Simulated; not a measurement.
# S2KCr, HSE06: a self-consistent calculation at fixed positions

Program: an electronic-structure code (development build), plane waves with its own PAW datasets. The cell matches entry 1538538 of the Crystallography Open Database, at 1.024 times its volume per atom.

## Input

Lengths are in Å, energies in eV and positions fractional. Keys for the starting density, mixing and convergence are left out.

```yaml
crystal:
  lattice:
    - [3.646292, 0.0, 0.0]
    - [-1.823146, 3.157781, 0.0]
    - [0.0, -2.105184, 7.108485]
  atoms:
    - { symbol: S, position: [0.276, 0.552, 0.828] }
    - { symbol: S, position: [0.724, 0.448, 0.172] }
    - { symbol: K, position: [0.5, 0.0, 0.5] }
    - { symbol: Cr, position: [0.0, 0.0, 0.0] }
kpoints:
  mp_grid: { grid: [4, 4, 2], shift: [0, 0, 0] }
magnetization:
  spin_polarized: false
scf:
  occupations: { method: cold, width: 0.1022 }
hamiltonian:
  pseudopotentials: { kind: paw }
  xc: hse06
basis:
  ecutwfc: 420
```

## Result

The hybrid ran on the mesh above. Its free energy and density were then corrected to a 6×6×3 mesh, by adding the change that a PBE run showed between the two meshes.

- Free energy: -6722.0415 eV per cell, -1680.5104 eV per atom (its zero depends on the PAW datasets)
- Valence electrons: 35
- k-points at the start of the run: 14
- Spin: not polarised

Electrons near each atom are the smooth valence density's integral over a sphere (radii in Å: S 1.32, K 1.40, Cr 1.40). The spheres may overlap, only waves up to 11 Å⁻¹ are summed, and the values aren't ionic charges.

| Atom | Electrons |
|---|---|
| S 1 | 5.42 |
| S 2 | 5.42 |
| K 3 | 7.87 |
| Cr 4 | 13.29 |

Long-wave Fourier components of the smooth valence density, as its integral over the cell times exp(-iG·r), in electrons:

| h k l | d, Å | Re | Im |
|---|---|---|---|
| 0 0 1 | 7.109 | 9.96 | 0.00 |
| 0 0 2 | 3.554 | 12.1 | 0.00 |
| 0 1 -1 | 3.124 | 3.34 | 0.00 |
| 1 0 0 | 3.124 | 3.35 | 0.00 |
| 1 -1 0 | 3.124 | 3.35 | 0.00 |
| 0 1 0 | 3.028 | 9.27 | 0.00 |
| 1 0 -1 | 3.028 | 9.30 | 0.00 |
| 1 -1 1 | 3.028 | 9.30 | 0.00 |
| 0 1 -2 | 2.717 | 16.8 | 0.00 |
| 1 0 1 | 2.717 | 16.7 | 0.00 |
| 1 -1 -1 | 2.717 | 16.7 | 0.00 |
| 0 1 1 | 2.538 | 1.29 | 0.00 |
| 1 0 -2 | 2.538 | 1.36 | 0.00 |
| 1 -1 2 | 2.538 | 1.36 | 0.00 |

This state isn't known to be the ground state.
